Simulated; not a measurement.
# Cl8Sn4Ge, r2SCAN: a self-consistent calculation at fixed positions

Program: an electronic-structure code (development build), plane waves with its own PAW datasets. The cell is a crystal's, with a point defect. It was generated, and needn't be a real material.

## Input

Lengths are in Å, energies in eV and positions fractional. Keys for the starting density, mixing and convergence are left out.

```yaml
crystal:
  lattice:
    - [8.267168, 0.013098, -0.036839]
    - [0.015475, 9.675727, 0.091612]
    - [-0.020941, 0.04408, 4.645638]
  atoms:
    - { symbol: Cl, position: [0.989003, 0.837368, 0.189785] }
    - { symbol: Cl, position: [0.981996, 0.139957, 0.791313] }
    - { symbol: Cl, position: [0.515945, 0.664709, 0.268808] }
    - { symbol: Cl, position: [0.49185, 0.349153, 0.798965] }
    - { symbol: Cl, position: [0.641171, 0.07567, 0.232805] }
    - { symbol: Cl, position: [0.345086, 0.946566, 0.738957] }
    - { symbol: Cl, position: [0.128309, 0.408964, 0.212915] }
    - { symbol: Cl, position: [0.83519, 0.597886, 0.741912] }
    - { symbol: Sn, position: [0.262521, 0.06937, 0.188214] }
    - { symbol: Sn, position: [0.753779, 0.931525, 0.726228] }
    - { symbol: Sn, position: [0.74265, 0.430624, 0.243167] }
    - { symbol: Sn, position: [0.257247, 0.55913, 0.754521] }
    - { symbol: Ge, position: [0.520899, 0.132784, 0.824108] }
kpoints:
  mp_grid: { grid: [2, 2, 4], shift: [0.0, 0.5, 0.0] }
magnetization:
  spin_polarized: false
scf:
  occupations: { method: gaussian, width: 0.0414 }
  lower_state_search: "off"
hamiltonian:
  pseudopotentials: { kind: paw }
  xc: r2scan
basis:
  ecutwfc: 500
```

## Result

- Free energy: -37132.7464 eV per cell, -2856.3651 eV per atom (its zero depends on the PAW datasets)
- Energy extrapolated to zero smearing: -37132.7460 eV per cell
- Valence electrons: 126
- k-points at the start of the run: 8
- Spin: not polarised

Electrons near each atom are the smooth valence density's integral over a sphere (radii in Å: Cl 1.28, Sn 1.40, Ge 1.40). The spheres may overlap, only waves up to 11 Å⁻¹ are summed, and the values aren't ionic charges.

| Atom | Electrons |
|---|---|
| Cl 1 | 6.14 |
| Cl 2 | 6.16 |
| Cl 3 | 6.13 |
| Cl 4 | 6.36 |
| Cl 5 | 6.35 |
| Cl 6 | 6.31 |
| Cl 7 | 6.15 |
| Cl 8 | 6.13 |
| Sn 9 | 12.03 |
| Sn 10 | 11.92 |
| Sn 11 | 11.78 |
| Sn 12 | 11.79 |
| Ge 13 | 13.44 |

Long-wave Fourier components of the smooth valence density, as its integral over the cell times exp(-iG·r), in electrons:

| h k l | d, Å | Re | Im |
|---|---|---|---|
| 0 1 0 | 9.674 | 10.4 | -10.3 |
| 1 0 0 | 8.267 | -14.6 | 3.80 |
| 1 1 0 | 6.295 | -8.65 | 10.9 |
| 1 -1 0 | 6.275 | -5.20 | -9.30 |
| 0 2 0 | 4.837 | 31.2 | -12.5 |
| 0 0 1 | 4.645 | 13.9 | 11.1 |
| 0 1 1 | 4.219 | 3.29 | -0.52 |
| 1 2 0 | 4.181 | -15.4 | 10.4 |
| 1 -2 0 | 4.169 | 13.6 | -15.2 |
| 0 1 -1 | 4.157 | 7.59 | -16.1 |
| 2 0 0 | 4.133 | -14.8 | -0.43 |
| 1 0 -1 | 4.065 | -2.54 | 4.35 |
| 1 0 1 | 4.034 | -2.82 | -13.7 |
| 2 1 0 | 3.806 | -2.00 | -6.14 |

This state isn't known to be the ground state.
